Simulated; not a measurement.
# Sm2Pt3Mg3, PBE: a self-consistent calculation at fixed positions

Program: an electronic-structure code (development build), plane waves with its own PAW datasets. The cell is a crystal's, with a point defect. It was generated, and needn't be a real material.

## Input

Lengths are in Å, energies in eV and positions fractional. Keys for the starting density, mixing and convergence are left out.

```yaml
crystal:
  lattice:
    - [3.789421, 6.523824, -0.093853]
    - [-3.730335, 6.489712, -0.129548]
    - [0.019664, -0.071053, 4.153588]
  atoms:
    - { symbol: Sm, position: [0.405713, 0.579275, 0.992287] }
    - { symbol: Sm, position: [0.596699, 0.993088, 0.976571] }
    - { symbol: Pt, position: [0.038716, 0.954315, 0.005747] }
    - { symbol: Mg, position: [0.745856, 0.241352, 0.485575] }
    - { symbol: Mg, position: [0.249353, 0.996297, 0.500865] }
    - { symbol: Mg, position: [0.020892, 0.72653, 0.515797] }
    - { symbol: Pt, position: [0.313514, 0.361951, 0.51383] }
    - { symbol: Pt, position: [0.66757, 0.683824, 0.498007] }
kpoints:
  mp_grid: { grid: [3, 3, 4], shift: [0.0, 0.5, 0.5] }
magnetization:
  spin_polarized: false
scf:
  occupations: { method: fermi_dirac }
  lower_state_search: "off"
hamiltonian:
  pseudopotentials: { kind: paw }
  xc: pbe
basis:
  ecutwfc: 420
```

## Result

- Free energy: -59825.1182 eV per cell, -7478.1398 eV per atom (its zero depends on the PAW datasets)
- Energy extrapolated to zero smearing: -59824.2593 eV per cell
- Valence electrons: 116
- k-points at the start of the run: 18
- Spin: not polarised

Electrons near each atom are the smooth valence density's integral over a sphere (radii in Å: Sm 1.40, Pt 1.40, Mg 1.40). The spheres may overlap, only waves up to 11 Å⁻¹ are summed, and the values aren't ionic charges.

| Atom | Electrons |
|---|---|
| Sm 1 | 13.75 |
| Sm 2 | 13.68 |
| Pt 3 | 16.99 |
| Mg 4 | 8.88 |
| Mg 5 | 8.99 |
| Mg 6 | 9.14 |
| Pt 7 | 16.94 |
| Pt 8 | 16.88 |

Long-wave Fourier components of the smooth valence density, as its integral over the cell times exp(-iG·r), in electrons:

| h k l | d, Å | Re | Im |
|---|---|---|---|
| 1 0 0 | 6.536 | -12.3 | -5.80 |
| 1 1 0 | 6.504 | 10.4 | 11.4 |
| 0 1 0 | 6.484 | 8.32 | 14.3 |
| 0 0 1 | 4.152 | -15.6 | 2.85 |
| 2 1 0 | 3.771 | 26.8 | -4.41 |
| 1 -1 0 | 3.760 | 22.8 | -0.72 |
| 1 2 0 | 3.741 | 12.7 | -9.06 |
| 1 1 -1 | 3.555 | 22.0 | 7.38 |
| 0 1 -1 | 3.538 | 19.8 | 6.76 |
| 1 0 -1 | 3.518 | -1.73 | 0.34 |
| 1 0 1 | 3.491 | 0.84 | -2.88 |
| 0 1 1 | 3.457 | 18.1 | 6.31 |
| 1 1 1 | 3.446 | 16.4 | 2.65 |
| 2 0 0 | 3.268 | -4.38 | -9.68 |

This state isn't known to be the ground state.
